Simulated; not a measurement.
# Ca2H2Br2, a composed functional: a self-consistent calculation at fixed positions

Program: an electronic-structure code (development build), plane waves with its own PAW datasets. The cell is a known structure type with other elements put in, then strained and with its atoms displaced. It was generated, and needn't be a real material.

## Input

Lengths are in Å, energies in eV and positions fractional. Keys for the starting density, mixing and convergence are left out.

```yaml
crystal:
  lattice:
    - [4.051936, 0.024201, 0.065005]
    - [0.024201, 3.917276, -0.075727]
    - [0.115813, -0.134916, 6.618974]
  atoms:
    - { symbol: Ca, position: [0.056184, 0.501088, 0.139853] }
    - { symbol: Ca, position: [0.43099, 0.991429, 0.870859] }
    - { symbol: H, position: [0.061454, 0.955687, 0.985695] }
    - { symbol: H, position: [0.501594, 0.550554, 0.978453] }
    - { symbol: Br, position: [0.007067, 0.488837, 0.667231] }
    - { symbol: Br, position: [0.473182, 0.989077, 0.287143] }
kpoints:
  mp_grid: { grid: [3, 3, 2], shift: [0, 0, 0] }
magnetization:
  spin_polarized: false
scf:
  occupations: { method: fermi_dirac }
hamiltonian:
  pseudopotentials: { kind: paw }
  xc:
    exchange: hjs_pbesol
    correlation: pbesol
    exx: { coeff: 0.239, omega: 0.283 }
basis:
  ecutwfc: 420
```

## Result

The hybrid ran on the mesh above. Its free energy and density were then corrected to a 5×5×3 mesh, by adding the change that a PBEsol run showed between the two meshes.

- Free energy: -9141.2482 eV per cell, -1523.5414 eV per atom (its zero depends on the PAW datasets)
- Valence electrons: 36
- k-points at the start of the run: 10
- Spin: not polarised

Electrons near each atom are the smooth valence density's integral over a sphere (radii in Å: Ca 1.40, H 0.66, Br 1.40). The spheres may overlap, only waves up to 11 Å⁻¹ are summed, and the values aren't ionic charges.

| Atom | Electrons |
|---|---|
| Ca 1 | 8.56 |
| Ca 2 | 8.79 |
| H 3 | 0.78 |
| H 4 | 0.73 |
| Br 5 | 6.14 |
| Br 6 | 6.22 |

Long-wave Fourier components of the smooth valence density, as its integral over the cell times exp(-iG·r), in electrons:

| h k l | d, Å | Re | Im |
|---|---|---|---|
| 0 0 1 | 6.612 | 9.02 | -0.72 |
| 1 0 0 | 4.050 | 0.19 | -6.64 |
| 0 1 0 | 3.915 | 0.02 | 0.95 |
| 1 0 1 | 3.507 | -1.46 | -5.30 |
| 0 1 -1 | 3.429 | 1.12 | -1.72 |
| 1 0 -1 | 3.403 | -1.01 | -1.26 |
| 0 1 1 | 3.311 | 1.45 | 3.53 |
| 0 0 2 | 3.306 | -4.40 | -0.95 |
| 1 1 0 | 2.833 | -13.2 | -1.59 |
| 1 -1 0 | 2.796 | -13.4 | -0.38 |
| 1 -1 1 | 2.625 | -1.16 | 0.12 |
| 1 1 -1 | 2.609 | -5.64 | -1.35 |
| 1 0 2 | 2.605 | 0.65 | -11.4 |
| 1 1 1 | 2.599 | -0.45 | 0.07 |

This state isn't known to be the ground state.
